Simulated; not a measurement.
# Cs4P6, a composed functional: a self-consistent calculation at fixed positions

Program: an electronic-structure code (development build), plane waves with its own PAW datasets. The cell matches entry 1539583 of the Crystallography Open Database, at 1.040 times its volume per atom.

## Input

Lengths are in Å, energies in eV and positions fractional. Keys for the starting density, mixing and convergence are left out.

```yaml
crystal:
  lattice:
    - [-5.05186, 0.0, 4.781333]
    - [5.05186, 0.0, 4.781333]
    - [0.0, 7.59856, 4.781333]
  atoms:
    - { symbol: Cs, position: [0.75, 0.25, 0.5] }
    - { symbol: Cs, position: [0.25, 0.75, 0.5] }
    - { symbol: P, position: [0.1246, 0.1246, 0.1424] }
    - { symbol: P, position: [0.267, 0.267, 0.8576] }
    - { symbol: P, position: [0.8754, 0.8754, 0.8576] }
    - { symbol: P, position: [0.733, 0.733, 0.1424] }
    - { symbol: P, position: [0.8565, 0.8565, 0.287] }
    - { symbol: P, position: [0.1435, 0.1435, 0.713] }
    - { symbol: Cs, position: [0.71227, 0.28773, 0.0] }
    - { symbol: Cs, position: [0.28773, 0.71227, 0.0] }
kpoints:
  mp_grid: { grid: [3, 3, 3], shift: [0.5, 0.5, 0.5] }
magnetization:
  spin_polarized: false
scf:
  occupations: { method: fermi_dirac }
  lower_state_search: "off"
hamiltonian:
  pseudopotentials: { kind: paw }
  xc: { exchange: { rpbe: 0.55, b88: 0.45 }, correlation: pbesol }
basis:
  ecutwfc: 420
```

## Result

- Free energy: -27361.3144 eV per cell, -2736.1314 eV per atom (its zero depends on the PAW datasets)
- Energy extrapolated to zero smearing: -27361.3132 eV per cell
- Valence electrons: 66
- k-points at the start of the run: 8
- Spin: not polarised

Electrons near each atom are the smooth valence density's integral over a sphere (radii in Å: Cs 1.40, P 1.39). The spheres may overlap, only waves up to 11 Å⁻¹ are summed, and the values aren't ionic charges.

| Atom | Electrons |
|---|---|
| Cs 1 | 6.70 |
| Cs 2 | 6.70 |
| P 3 | 4.70 |
| P 4 | 4.70 |
| P 5 | 4.70 |
| P 6 | 4.70 |
| P 7 | 4.68 |
| P 8 | 4.68 |
| Cs 9 | 6.71 |
| Cs 10 | 6.71 |

Long-wave Fourier components of the smooth valence density, as its integral over the cell times exp(-iG·r), in electrons:

| h k l | d, Å | Re | Im |
|---|---|---|---|
| 0 0 1 | 7.599 | 8.96 | 0.00 |
| 0 1 0 | 6.317 | 6.76 | 0.00 |
| 0 1 1 | 6.317 | 6.76 | 0.00 |
| 1 0 0 | 6.317 | 6.76 | 0.00 |
| 1 0 1 | 6.317 | 6.76 | 0.00 |
| 1 -1 0 | 5.052 | -0.84 | 0.00 |
| 1 1 1 | 4.781 | -4.05 | 0.00 |
| 1 -1 1 | 4.207 | 7.04 | 0.00 |
| 1 -1 -1 | 4.207 | 7.04 | 0.00 |
| 0 1 2 | 4.093 | -6.84 | 0.00 |
| 0 1 -1 | 4.093 | -6.84 | 0.00 |
| 1 0 2 | 4.093 | -6.84 | 0.00 |
| 1 0 -1 | 4.093 | -6.84 | 0.00 |
| 1 1 0 | 4.047 | 11.7 | 0.00 |

This state isn't known to be the ground state.
